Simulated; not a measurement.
# NaBr6YCs2, r2SCAN: a self-consistent calculation at fixed positions

Program: an electronic-structure code (development build), plane waves with its own PAW datasets. The cell matches entry 4344488 of the Crystallography Open Database, at 1.044 times its volume per atom.

## Input

Lengths are in Å, energies in eV and positions fractional. Keys for the starting density, mixing and convergence are left out.

```yaml
crystal:
  lattice:
    - [0.0, 5.73307582, 5.73307582]
    - [5.73307582, 0.0, 5.73307582]
    - [5.73307582, 5.73307582, 0.0]
  atoms:
    - { symbol: Na, position: [0.5, 0.5, 0.5] }
    - { symbol: Br, position: [0.7554, 0.2446, 0.2446] }
    - { symbol: Br, position: [0.2446, 0.7554, 0.2446] }
    - { symbol: Br, position: [0.2446, 0.7554, 0.7554] }
    - { symbol: Br, position: [0.7554, 0.2446, 0.7554] }
    - { symbol: Br, position: [0.2446, 0.2446, 0.7554] }
    - { symbol: Br, position: [0.7554, 0.7554, 0.2446] }
    - { symbol: "Y", position: [0.0, 0.0, 0.0] }
    - { symbol: Cs, position: [0.25, 0.25, 0.25] }
    - { symbol: Cs, position: [0.75, 0.75, 0.75] }
kpoints:
  mp_grid: { grid: [3, 3, 3], shift: [0.0, 0.0, 0.0] }
magnetization:
  spin_polarized: false
scf:
  occupations: { method: fermi_dirac, width: 0.0154 }
  lower_state_search: "off"
hamiltonian:
  pseudopotentials: { kind: paw }
  xc: r2scan
basis:
  ecutwfc: 500
```

## Result

- Free energy: -33498.4254 eV per cell, -3349.8425 eV per atom (its zero depends on the PAW datasets)
- Energy extrapolated to zero smearing: -33498.4254 eV per cell
- Valence electrons: 80
- k-points at the start of the run: 4
- Spin: not polarised

Electrons near each atom are the smooth valence density's integral over a sphere (radii in Å: Na 1.40, Br 1.40, Y 1.40, Cs 1.40). The spheres may overlap, only waves up to 11 Å⁻¹ are summed, and the values aren't ionic charges.

| Atom | Electrons |
|---|---|
| Na 1 | 8.22 |
| Br 2 | 6.14 |
| Br 3 | 6.14 |
| Br 4 | 6.14 |
| Br 5 | 6.14 |
| Br 6 | 6.14 |
| Br 7 | 6.14 |
| Y 8 | 8.72 |
| Cs 9 | 6.66 |
| Cs 10 | 6.66 |

Long-wave Fourier components of the smooth valence density, as its integral over the cell times exp(-iG·r), in electrons:

| h k l | d, Å | Re | Im |
|---|---|---|---|
| 0 0 1 | 6.620 | 1.96 | 0.00 |
| 0 1 0 | 6.620 | 1.96 | 0.00 |
| 1 0 0 | 6.620 | 1.96 | 0.00 |
| 1 1 1 | 6.620 | 1.96 | 0.00 |
| 0 1 1 | 5.733 | 14.9 | 0.00 |
| 1 0 1 | 5.733 | 14.9 | 0.00 |
| 1 1 0 | 5.733 | 14.9 | 0.00 |
| 0 1 -1 | 4.054 | 14.7 | 0.00 |
| 1 0 -1 | 4.054 | 14.7 | 0.00 |
| 1 1 2 | 4.054 | 14.7 | 0.00 |
| 1 2 1 | 4.054 | 14.7 | 0.00 |
| 1 -1 0 | 4.054 | 14.7 | 0.00 |
| 2 1 1 | 4.054 | 14.7 | 0.00 |
| 0 1 2 | 3.457 | -1.28 | 0.00 |

This state isn't known to be the ground state.
